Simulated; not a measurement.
# Zr4O8, a composed functional: a self-consistent calculation at fixed positions

Program: an electronic-structure code (development build), plane waves with its own PAW datasets. The cell matches entry 2108456 of the Crystallography Open Database, at 1.030 times its volume per atom.

## Input

Lengths are in Å, energies in eV and positions fractional. Keys for the starting density, mixing and convergence are left out.

```yaml
crystal:
  lattice:
    - [5.10887898, 0.0, 0.0]
    - [0.0, 5.2610648, 0.0]
    - [-0.75243618, 0.0, 5.17289397]
  atoms:
    - { symbol: Zr, position: [0.2753, 0.0365, 0.2101] }
    - { symbol: Zr, position: [0.7247, 0.5365, 0.2899] }
    - { symbol: Zr, position: [0.7247, 0.9635, 0.7899] }
    - { symbol: Zr, position: [0.2753, 0.4635, 0.7101] }
    - { symbol: O, position: [0.0827, 0.3585, 0.3176] }
    - { symbol: O, position: [0.9173, 0.8585, 0.1824] }
    - { symbol: O, position: [0.9173, 0.6415, 0.6824] }
    - { symbol: O, position: [0.0827, 0.1415, 0.8176] }
    - { symbol: O, position: [0.4436, 0.7595, 0.4903] }
    - { symbol: O, position: [0.5564, 0.2595, 0.0097] }
    - { symbol: O, position: [0.5564, 0.2405, 0.5097] }
    - { symbol: O, position: [0.4436, 0.7405, 0.9903] }
kpoints:
  mp_grid: { grid: [4, 4, 4], shift: [0.5, 0.0, 0.0] }
magnetization:
  spin_polarized: false
scf:
  occupations: { method: fermi_dirac }
  lower_state_search: "off"
hamiltonian:
  pseudopotentials: { kind: paw }
  xc: { exchange: { pbe: 0.12, rpw86: 0.88 }, correlation: pbe }
basis:
  ecutwfc: 420
```

## Result

- Free energy: -21475.0897 eV per cell, -1789.5908 eV per atom (its zero depends on the PAW datasets)
- Energy extrapolated to zero smearing: -21475.0897 eV per cell
- Valence electrons: 96
- k-points at the start of the run: 24
- Spin: not polarised

Electrons near each atom are the smooth valence density's integral over a sphere (radii in Å: Zr 1.40, O 0.95). The spheres may overlap, only waves up to 11 Å⁻¹ are summed, and the values aren't ionic charges.

| Atom | Electrons |
|---|---|
| Zr 1 | 10.30 |
| Zr 2 | 10.30 |
| Zr 3 | 10.30 |
| Zr 4 | 10.30 |
| O 5 | 5.80 |
| O 6 | 5.80 |
| O 7 | 5.80 |
| O 8 | 5.80 |
| O 9 | 5.80 |
| O 10 | 5.80 |
| O 11 | 5.80 |
| O 12 | 5.80 |

Long-wave Fourier components of the smooth valence density, as its integral over the cell times exp(-iG·r), in electrons:

| h k l | d, Å | Re | Im |
|---|---|---|---|
| 1 0 0 | 5.056 | -7.01 | 0.00 |
| 0 1 1 | 3.689 | 11.0 | 0.00 |
| 0 1 -1 | 3.689 | 11.0 | 0.00 |
| 1 1 0 | 3.645 | -7.09 | 0.00 |
| 1 -1 0 | 3.645 | 7.09 | 0.00 |
| 1 1 -1 | 3.137 | 21.8 | 0.00 |
| 1 -1 -1 | 3.137 | 21.8 | 0.00 |
| 1 1 1 | 2.844 | -11.3 | 0.00 |
| 1 -1 1 | 2.844 | -11.3 | 0.00 |
| 0 2 0 | 2.631 | -2.13 | 0.00 |
| 0 0 2 | 2.586 | -11.8 | 0.00 |
| 2 0 0 | 2.528 | 2.41 | 0.00 |
| 1 0 -2 | 2.450 | -18.8 | 0.00 |
| 0 2 1 | 2.345 | 6.03 | 0.00 |

This state isn't known to be the ground state.
